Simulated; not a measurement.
# Cu2Te2, r2SCAN: a self-consistent calculation at fixed positions

Program: an electronic-structure code (development build), plane waves with its own PAW datasets. The cell is a known structure type with other elements put in, at an estimated volume. It was generated, and needn't be a real material.

## Input

Lengths are in Å, energies in eV and positions fractional. Keys for the starting density, mixing and convergence are left out.

```yaml
crystal:
  lattice:
    - [5.8271088, 2.9135544, 2.9135544]
    - [2.9135544, 5.8271088, 2.9135544]
    - [2.9135544, 2.9135544, 5.8271088]
  atoms:
    - { symbol: Cu, position: [0.0, 0.0, 0.0], spin: 1.0 }
    - { symbol: Cu, position: [0.5, 0.5, 0.5], spin: 1.0 }
    - { symbol: Te, position: [0.25, 0.25, 0.25] }
    - { symbol: Te, position: [0.75, 0.75, 0.75] }
kpoints:
  mp_grid: { grid: [5, 5, 5], shift: [0.5, 0.5, 0.5] }
magnetization:
  spin_polarized: true
scf:
  occupations: { method: fermi_dirac, width: 0.0646 }
hamiltonian:
  pseudopotentials: { kind: paw }
  xc: r2scan
basis:
  ecutwfc: 500
```

## Result

- Free energy: -27251.4584 eV per cell, -6812.8646 eV per atom (its zero depends on the PAW datasets)
- Energy extrapolated to zero smearing: -27251.4356 eV per cell
- Valence electrons: 70
- k-points at the start of the run: 19
- Spin: collinear, with every site's spin moment under 0.01 μB

Electrons near each atom are the smooth valence density's integral over a sphere (radii in Å: Cu 1.40, Te 1.40). The spheres may overlap, only waves up to 11 Å⁻¹ are summed, and the values aren't ionic charges.

| Atom | Electrons |
|---|---|
| Cu 1 | 18.17 |
| Cu 2 | 18.17 |
| Te 3 | 14.04 |
| Te 4 | 14.04 |

Long-wave Fourier components of the smooth valence density, as the integral over the cell of the density times exp(-iG·r), in electrons:

| h k l | d, Å | Re | Im |
|---|---|---|---|
| 1 0 1 | 3.364 | 9.95 | 0.00 |
| 0 1 1 | 3.364 | 9.95 | 0.00 |
| 1 1 0 | 3.364 | 9.95 | 0.00 |
| 2 2 2 | 3.364 | 9.92 | 0.00 |
| 1 1 2 | 2.914 | 46.9 | 0.00 |
| 1 2 1 | 2.914 | 46.9 | 0.00 |
| 2 1 1 | 2.914 | 46.9 | 0.00 |
| 0 1 -1 | 2.060 | 35.8 | 0.00 |
| 1 0 -1 | 2.060 | 35.8 | 0.00 |
| 1 -1 0 | 2.060 | 35.8 | 0.00 |
| 2 3 3 | 2.060 | 35.8 | 0.00 |
| 3 2 3 | 2.060 | 35.8 | 0.00 |
| 3 3 2 | 2.060 | 35.8 | 0.00 |
| 3 4 3 | 1.757 | 10.6 | 0.00 |

This state isn't known to be the ground state.
